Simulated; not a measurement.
# Li4Y4O8, a composed functional: a self-consistent calculation at fixed positions

Program: an electronic-structure code (development build), plane waves with its own PAW datasets. The cell is a slab in vacuum. It was generated, and needn't be a real material.

## Input

Lengths are in Å, energies in eV and positions fractional. Keys for the starting density, mixing and convergence are left out.

```yaml
crystal:
  lattice:
    - [6.265445, 0.0, 0.0]
    - [-2.984291, -5.237146, 0.0]
    - [0.0, 0.0, 21.92606334]
  atoms:
    - { symbol: Li, position: [0.228233, 0.979384, 0.395772] }
    - { symbol: Li, position: [0.789785, 0.471554, 0.53878945] }
    - { symbol: Li, position: [0.797589, 0.975698, 0.61013262] }
    - { symbol: Li, position: [0.280258, 0.487722, 0.46552274] }
    - { symbol: "Y", position: [0.251189, 0.951829, 0.54010219] }
    - { symbol: "Y", position: [0.760771, 0.545134, 0.38766649] }
    - { symbol: "Y", position: [0.699003, 0.974012, 0.45958072] }
    - { symbol: "Y", position: [0.283121, 0.496375, 0.59826728] }
    - { symbol: O, position: [0.014924, 0.237347, 0.54273703] }
    - { symbol: O, position: [0.003965, 0.295571, 0.40003823] }
    - { symbol: O, position: [0.017144, 0.806822, 0.46552975] }
    - { symbol: O, position: [0.006983, 0.656856, 0.59920685] }
    - { symbol: O, position: [0.450148, 0.762427, 0.53321282] }
    - { symbol: O, position: [0.556019, 0.751848, 0.38838558] }
    - { symbol: O, position: [0.547201, 0.218507, 0.4767321] }
    - { symbol: O, position: [0.48634, 0.207768, 0.61233351] }
kpoints:
  mp_grid: { grid: [4, 4, 1], shift: [0.0, 0.0, 0.0] }
magnetization:
  spin_polarized: false
scf:
  occupations: { method: fermi_dirac }
  lower_state_search: "off"
hamiltonian:
  pseudopotentials: { kind: paw }
  xc: { exchange: rpbe, correlation: lda }
efield:
  axis: 3
  dipole_correction: true
  amplitude: -0.084
basis:
  ecutwfc: 420
```

## Result

- Free energy: -21062.6527 eV per cell, -1316.4158 eV per atom (its zero depends on the PAW datasets)
- Energy extrapolated to zero smearing: -21062.6199 eV per cell
- Valence electrons: 104
- k-points at the start of the run: 10
- Spin: not polarised

Electrons near each atom are the smooth valence density's integral over a sphere (radii in Å: Li 1.40, Y 1.40, O 0.95). The spheres may overlap, only waves up to 11 Å⁻¹ are summed, and the values aren't ionic charges.

| Atom | Electrons |
|---|---|
| Li 1 | 2.70 |
| Li 2 | 3.29 |
| Li 3 | 2.45 |
| Li 4 | 2.86 |
| Y 5 | 9.45 |
| Y 6 | 8.82 |
| Y 7 | 9.36 |
| Y 8 | 9.26 |
| O 9 | 5.71 |
| O 10 | 5.55 |
| O 11 | 5.73 |
| O 12 | 5.68 |
| O 13 | 5.89 |
| O 14 | 5.73 |
| O 15 | 5.71 |
| O 16 | 5.56 |

Long-wave Fourier components of the smooth valence density, as its integral over the cell times exp(-iG·r), in electrons:

| h k l | d, Å | Re | Im |
|---|---|---|---|
| 0 0 1 | 21.926 | -90.6 | 0.14 |
| 0 0 2 | 10.963 | 56.6 | -1.03 |
| 0 0 3 | 7.309 | -17.2 | 2.63 |
| 0 0 4 | 5.481 | -12.0 | -4.10 |
| 1 0 0 | 5.444 | -1.62 | -0.66 |
| 1 -1 0 | 5.309 | -6.23 | 1.13 |
| 1 0 1 | 5.283 | 13.5 | 0.73 |
| 1 0 -1 | 5.283 | -10.9 | 1.94 |
| 0 1 0 | 5.237 | 0.65 | 4.81 |
| 1 -1 1 | 5.160 | 8.28 | -4.59 |
| 1 -1 -1 | 5.160 | 4.19 | 2.01 |
| 0 1 1 | 5.094 | 0.23 | -4.33 |
| 0 1 -1 | 5.094 | -6.26 | -4.10 |
| 1 0 2 | 4.876 | -20.3 | -2.17 |

This state isn't known to be the ground state.
